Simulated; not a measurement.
# Be2, r2SCAN: a self-consistent calculation at fixed positions

Program: an electronic-structure code (development build), plane waves with its own PAW datasets. The cell matches entry 9012030 of the Crystallography Open Database, at 0.997 times its volume per atom.

## Input

Lengths are in Å, energies in eV and positions fractional. Keys for the starting density, mixing and convergence are left out.

```yaml
crystal:
  lattice:
    - [2.32746194, 0.0, 0.0]
    - [-1.16373097, 2.01564198, 0.0]
    - [0.0, 0.0, 3.62574619]
  atoms:
    - { symbol: Be, position: [0.33333, 0.66667, 0.25] }
    - { symbol: Be, position: [0.66666, 0.33333, 0.75] }
kpoints:
  mp_grid: { grid: [9, 9, 5], shift: [0.0, 0.0, 0.5] }
magnetization:
  spin_polarized: false
scf:
  occupations: { method: fermi_dirac }
  lower_state_search: "off"
hamiltonian:
  pseudopotentials: { kind: paw }
  xc: r2scan
basis:
  ecutwfc: 500
```

## Result

- Free energy: -186.6648 eV per cell, -93.3324 eV per atom (its zero depends on the PAW datasets)
- Energy extrapolated to zero smearing: -186.6627 eV per cell
- Valence electrons: 4
- k-points at the start of the run: 36
- Spin: not polarised

Electrons near each atom are the smooth valence density's integral over a sphere (radii in Å: Be 1.31). The spheres may overlap, only waves up to 11 Å⁻¹ are summed, and the values aren't ionic charges.

| Atom | Electrons |
|---|---|
| Be 1 | 2.23 |
| Be 2 | 2.23 |

Long-wave Fourier components of the smooth valence density, as its integral over the cell times exp(-iG·r), in electrons:

| h k l | d, Å | Re | Im |
|---|---|---|---|
| 1 0 0 | 2.016 | -0.08 | 0.00 |
| 1 -1 0 | 2.016 | -0.08 | 0.00 |
| 0 1 0 | 2.016 | -0.08 | 0.00 |
| 0 0 2 | 1.813 | 0.08 | 0.00 |
| 0 1 1 | 1.762 | -0.10 | 0.00 |
| 0 1 -1 | 1.762 | 0.10 | 0.00 |
| 1 0 1 | 1.762 | 0.10 | 0.00 |
| 1 0 -1 | 1.762 | -0.10 | 0.00 |
| 1 -1 1 | 1.762 | -0.10 | 0.00 |
| 1 -1 -1 | 1.762 | 0.10 | 0.00 |
| 0 1 2 | 1.348 | -0.04 | 0.00 |
| 0 1 -2 | 1.348 | -0.04 | 0.00 |
| 1 0 2 | 1.348 | -0.04 | 0.00 |
| 1 0 -2 | 1.348 | -0.04 | 0.00 |

This state isn't known to be the ground state.
